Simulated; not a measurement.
# Ba2PdO3, HSE06: a self-consistent calculation at fixed positions

Program: an electronic-structure code (development build), plane waves with its own PAW datasets. The cell is strained, with displaced atoms. It was generated, and needn't be a real material.

## Input

Lengths are in Å, energies in eV and positions fractional. Keys for the starting density, mixing and convergence are left out.

```yaml
crystal:
  lattice:
    - [0.015521, -0.05706, 3.768972]
    - [0.008955, -4.381194, 0.060686]
    - [6.918799, 2.204493, -1.887853]
  atoms:
    - { symbol: Ba, position: [0.375642, 0.314331, 0.700269] }
    - { symbol: Ba, position: [0.644869, 0.595993, 0.280847] }
    - { symbol: Pd, position: [0.987681, 0.990919, 0.006785] }
    - { symbol: O, position: [0.987474, 0.496139, 0.027752] }
    - { symbol: O, position: [0.165193, 0.078035, 0.283005] }
    - { symbol: O, position: [0.822226, 0.819861, 0.681997] }
kpoints:
  mp_grid: { grid: [3, 3, 2], shift: [0, 0, 0] }
magnetization:
  spin_polarized: false
scf:
  occupations: { method: fermi_dirac, width: 0.0569 }
hamiltonian:
  pseudopotentials: { kind: paw }
  xc: hse06
basis:
  ecutwfc: 420
```

## Result

The hybrid ran on the mesh above. Its free energy and density were then corrected to a 5×4×3 mesh, by adding the change that a PBE run showed between the two meshes.

- Free energy: -20589.3502 eV per cell, -3431.5584 eV per atom (its zero depends on the PAW datasets)
- Valence electrons: 56
- k-points at the start of the run: 10
- Spin: not polarised

Electrons near each atom are the smooth valence density's integral over a sphere (radii in Å: Ba 1.40, Pd 1.40, O 0.95). The spheres may overlap, only waves up to 11 Å⁻¹ are summed, and the values aren't ionic charges.

| Atom | Electrons |
|---|---|
| Ba 1 | 7.34 |
| Ba 2 | 7.42 |
| Pd 3 | 17.32 |
| O 4 | 5.63 |
| O 5 | 5.65 |
| O 6 | 5.58 |

Long-wave Fourier components of the smooth valence density, as its integral over the cell times exp(-iG·r), in electrons:

| h k l | d, Å | Re | Im |
|---|---|---|---|
| 0 0 1 | 6.931 | 14.6 | -2.35 |
| 0 1 0 | 4.181 | 9.10 | 1.15 |
| 0 1 -1 | 4.171 | 7.51 | -0.13 |
| 1 0 0 | 3.643 | 16.7 | 2.06 |
| 1 0 -1 | 3.628 | 19.7 | 2.93 |
| 0 0 2 | 3.465 | 1.86 | -5.40 |
| 0 1 1 | 3.185 | 6.12 | -0.39 |
| 0 1 -2 | 3.172 | 5.23 | 0.17 |
| 1 0 1 | 2.931 | 12.9 | -1.34 |
| 1 0 -2 | 2.909 | 13.2 | 3.98 |
| 1 1 -1 | 2.898 | 21.8 | 3.98 |
| 1 -1 0 | 2.816 | 20.4 | -4.38 |
| 1 1 0 | 2.682 | 2.86 | -0.16 |
| 1 1 -2 | 2.666 | 1.96 | -0.12 |

This state isn't known to be the ground state.
